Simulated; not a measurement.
# Cs2Cr2Cl6, PBE: a self-consistent calculation at fixed positions

Program: an electronic-structure code (development build), plane waves with its own PAW datasets. The cell is strained, with displaced atoms. It was generated, and needn't be a real material.

## Input

Lengths are in Å, energies in eV and positions fractional. Keys for the starting density, mixing and convergence are left out.

```yaml
crystal:
  lattice:
    - [3.521826, 6.202605, -0.068484]
    - [-3.579806, 6.23608, -0.002103]
    - [-0.05694, -0.034957, 6.196961]
  atoms:
    - { symbol: Cs, position: [0.319528, 0.323328, 0.744911] }
    - { symbol: Cs, position: [0.661135, 0.673549, 0.246719] }
    - { symbol: Cr, position: [0.026642, 0.98556, 0.021737] }
    - { symbol: Cr, position: [0.002257, 0.990796, 0.506996] }
    - { symbol: Cl, position: [0.162581, 0.674245, 0.262265] }
    - { symbol: Cl, position: [0.303302, 0.852434, 0.784296] }
    - { symbol: Cl, position: [0.154281, 0.155563, 0.286261] }
    - { symbol: Cl, position: [0.839146, 0.322797, 0.775273] }
    - { symbol: Cl, position: [0.673125, 0.158342, 0.279714] }
    - { symbol: Cl, position: [0.859998, 0.849423, 0.770266] }
kpoints:
  mp_grid: { grid: [3, 3, 3], shift: [0.5, 0.0, 0.0] }
magnetization:
  spin_polarized: false
scf:
  occupations: { method: fermi_dirac }
  lower_state_search: "off"
hamiltonian:
  pseudopotentials: { kind: paw }
  xc: pbe
basis:
  ecutwfc: 420
```

## Result

- Free energy: -24584.9110 eV per cell, -2458.4911 eV per atom (its zero depends on the PAW datasets)
- Energy extrapolated to zero smearing: -24584.6689 eV per cell
- Valence electrons: 88
- k-points at the start of the run: 14
- Spin: not polarised

Electrons near each atom are the smooth valence density's integral over a sphere (radii in Å: Cs 1.40, Cr 1.40, Cl 1.28). The spheres may overlap, only waves up to 11 Å⁻¹ are summed, and the values aren't ionic charges.

| Atom | Electrons |
|---|---|
| Cs 1 | 6.69 |
| Cs 2 | 6.69 |
| Cr 3 | 13.23 |
| Cr 4 | 13.16 |
| Cl 5 | 6.23 |
| Cl 6 | 6.28 |
| Cl 7 | 6.25 |
| Cl 8 | 6.20 |
| Cl 9 | 6.21 |
| Cl 10 | 6.26 |

Long-wave Fourier components of the smooth valence density, as its integral over the cell times exp(-iG·r), in electrons:

| h k l | d, Å | Re | Im |
|---|---|---|---|
| 1 1 0 | 6.219 | 26.2 | -0.43 |
| 0 0 1 | 6.196 | -0.12 | -1.15 |
| 0 1 0 | 6.192 | 27.1 | 1.35 |
| 1 0 0 | 6.141 | 27.2 | -3.30 |
| 1 1 -1 | 4.415 | 1.54 | -1.89 |
| 1 0 -1 | 4.410 | -1.51 | -1.56 |
| 0 1 1 | 4.403 | 1.55 | 2.26 |
| 1 1 1 | 4.364 | -0.39 | -3.41 |
| 0 1 -1 | 4.357 | -2.33 | 3.14 |
| 1 0 1 | 4.315 | 1.10 | -0.20 |
| 1 2 0 | 3.595 | 20.3 | 2.45 |
| 2 1 0 | 3.566 | 20.1 | -1.31 |
| 1 -1 0 | 3.550 | 19.7 | -4.06 |
| 2 1 -1 | 3.116 | 2.51 | -1.82 |

This state isn't known to be the ground state.
